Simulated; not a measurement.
# CdTiO3, B3LYP: a self-consistent calculation at fixed positions

Program: an electronic-structure code (development build), plane waves with its own PAW datasets. The cell matches entry 1010902 of the Crystallography Open Database, at 1.009 times its volume per atom.

## Input

Lengths are in Å, energies in eV and positions fractional. Keys for the starting density, mixing and convergence are left out.

```yaml
crystal:
  lattice:
    - [3.760719, 0.0, 0.0]
    - [0.0, 3.760719, 0.0]
    - [0.0, 0.0, 3.760719]
  atoms:
    - { symbol: Cd, position: [0.0, 0.0, 0.0] }
    - { symbol: Ti, position: [0.5, 0.5, 0.5], spin: 1.0 }
    - { symbol: O, position: [0.0, 0.0, 0.5] }
    - { symbol: O, position: [0.5, 0.0, 0.0] }
    - { symbol: O, position: [0.0, 0.5, 0.0] }
kpoints:
  mp_grid: { grid: [3, 3, 3], shift: [0, 0, 0] }
magnetization:
  spin_polarized: true
scf:
  occupations: { method: fermi_dirac }
hamiltonian:
  pseudopotentials: { kind: paw }
  xc: b3lyp
basis:
  ecutwfc: 420
```

## Result

The hybrid ran on the mesh above. Its free energy and density were then corrected to a 5×5×5 mesh, by adding the change that a BLYP run showed between the two meshes.

- Free energy: -12473.7639 eV per cell, -2494.7528 eV per atom (its zero depends on the PAW datasets)
- Valence electrons: 50
- k-points at the start of the run: 4
- Spin: collinear
- Total spin moment of the cell: about 1.9 μB

Electrons near each atom are the smooth valence density's integral over a sphere (radii in Å: Cd 1.40, Ti 1.40, O 0.95). The spheres may overlap, only waves up to 11 Å⁻¹ are summed, and the values aren't ionic charges. The spin moments are the program's own, from other spheres that don't overlap.

| Atom | Electrons | Spin moment, μB |
|---|---|---|
| Cd 1 | 20.74 | 0.02 |
| Ti 2 | 10.36 | 1.70 |
| O 3 | 5.83 | 0.03 |
| O 4 | 5.83 | 0.03 |
| O 5 | 5.83 | 0.03 |

Long-wave Fourier components of the smooth valence density, as the integral over the cell of the density times exp(-iG·r), in electrons:

| h k l | d, Å | Re | Im |
|---|---|---|---|
| 0 0 1 | 3.761 | 11.7 | 0.00 |
| 0 1 0 | 3.761 | 11.7 | 0.00 |
| 1 0 0 | 3.761 | 11.7 | 0.00 |
| 0 1 1 | 2.659 | 14.7 | 0.00 |
| 0 1 -1 | 2.659 | 14.7 | 0.00 |
| 1 0 1 | 2.659 | 14.7 | 0.00 |
| 1 0 -1 | 2.659 | 14.7 | 0.00 |
| 1 1 0 | 2.659 | 14.7 | 0.00 |
| 1 -1 0 | 2.659 | 14.7 | 0.00 |
| 1 1 1 | 2.171 | -5.43 | 0.00 |
| 1 1 -1 | 2.171 | -5.43 | 0.00 |
| 1 -1 1 | 2.171 | -5.43 | 0.00 |
| 1 -1 -1 | 2.171 | -5.43 | 0.00 |
| 0 0 2 | 1.880 | 21.6 | 0.00 |

This state isn't known to be the ground state. The atoms' spin moments are those before the correction to the finer mesh. A hybrid can settle in a wrong state on a partly filled d or f shell, so these values are doubtful.
